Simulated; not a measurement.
# Ba2YbTaO6, PBE: a self-consistent calculation at fixed positions

Program: an electronic-structure code (development build), plane waves with its own PAW datasets. The cell is strained, with displaced atoms. It was generated, and needn't be a real material.

## Input

Lengths are in Å, energies in eV and positions fractional. Keys for the starting density, mixing and convergence are left out.

```yaml
crystal:
  lattice:
    - [0.001144, 4.152543, 4.123177]
    - [4.086129, 0.024119, 4.100202]
    - [4.113647, 4.157086, -0.003399]
  atoms:
    - { symbol: Ba, position: [0.244882, 0.2568, 0.240702] }
    - { symbol: Ba, position: [0.747585, 0.757606, 0.74199] }
    - { symbol: Yb, position: [0.501025, 0.496651, 0.511055] }
    - { symbol: Ta, position: [0.006069, 0.999677, 0.996635] }
    - { symbol: O, position: [0.768843, 0.233262, 0.246001] }
    - { symbol: O, position: [0.232101, 0.770366, 0.239577] }
    - { symbol: O, position: [0.234597, 0.754903, 0.766549] }
    - { symbol: O, position: [0.773207, 0.234804, 0.765274] }
    - { symbol: O, position: [0.235925, 0.233134, 0.762422] }
    - { symbol: O, position: [0.770474, 0.757764, 0.235124] }
kpoints:
  mp_grid: { grid: [4, 4, 4], shift: [0.5, 0.5, 0.5] }
magnetization:
  spin_polarized: false
scf:
  occupations: { method: fermi_dirac }
  lower_state_search: "off"
hamiltonian:
  pseudopotentials: { kind: paw }
  xc: pbe
basis:
  ecutwfc: 420
```

## Result

- Free energy: -39045.6204 eV per cell, -3904.5620 eV per atom (its zero depends on the PAW datasets)
- Energy extrapolated to zero smearing: -39045.4720 eV per cell
- Valence electrons: 93
- k-points at the start of the run: 32
- Spin: not polarised

Electrons near each atom are the smooth valence density's integral over a sphere (radii in Å: Ba 1.40, Yb 1.40, Ta 1.40, O 0.95). The spheres may overlap, only waves up to 11 Å⁻¹ are summed, and the values aren't ionic charges.

| Atom | Electrons |
|---|---|
| Ba 1 | 7.40 |
| Ba 2 | 7.40 |
| Yb 3 | 22.46 |
| Ta 4 | 12.37 |
| O 5 | 5.76 |
| O 6 | 5.76 |
| O 7 | 5.79 |
| O 8 | 5.79 |
| O 9 | 5.80 |
| O 10 | 5.76 |

Long-wave Fourier components of the smooth valence density, as the integral over the cell of the density times exp(-iG·r), in electrons:

| h k l | d, Å | Re | Im |
|---|---|---|---|
| 0 0 1 | 4.769 | -8.02 | 1.51 |
| 1 1 1 | 4.764 | -8.36 | 0.91 |
| 1 0 0 | 4.762 | -6.76 | -0.27 |
| 0 1 0 | 4.727 | -7.79 | -0.36 |
| 1 0 1 | 4.143 | 27.6 | -2.79 |
| 1 1 0 | 4.113 | 27.5 | 0.04 |
| 0 1 1 | 4.099 | 27.4 | -0.75 |
| 2 1 1 | 2.926 | 20.3 | -0.57 |
| 1 1 2 | 2.924 | 20.0 | -0.15 |
| 1 0 -1 | 2.913 | 20.1 | 0.42 |
| 0 1 -1 | 2.912 | 20.0 | 1.20 |
| 1 -1 0 | 2.904 | 20.2 | -0.26 |
| 1 2 1 | 2.894 | 19.9 | -1.89 |
| 2 1 2 | 2.501 | -10.7 | 1.94 |

This state isn't known to be the ground state.
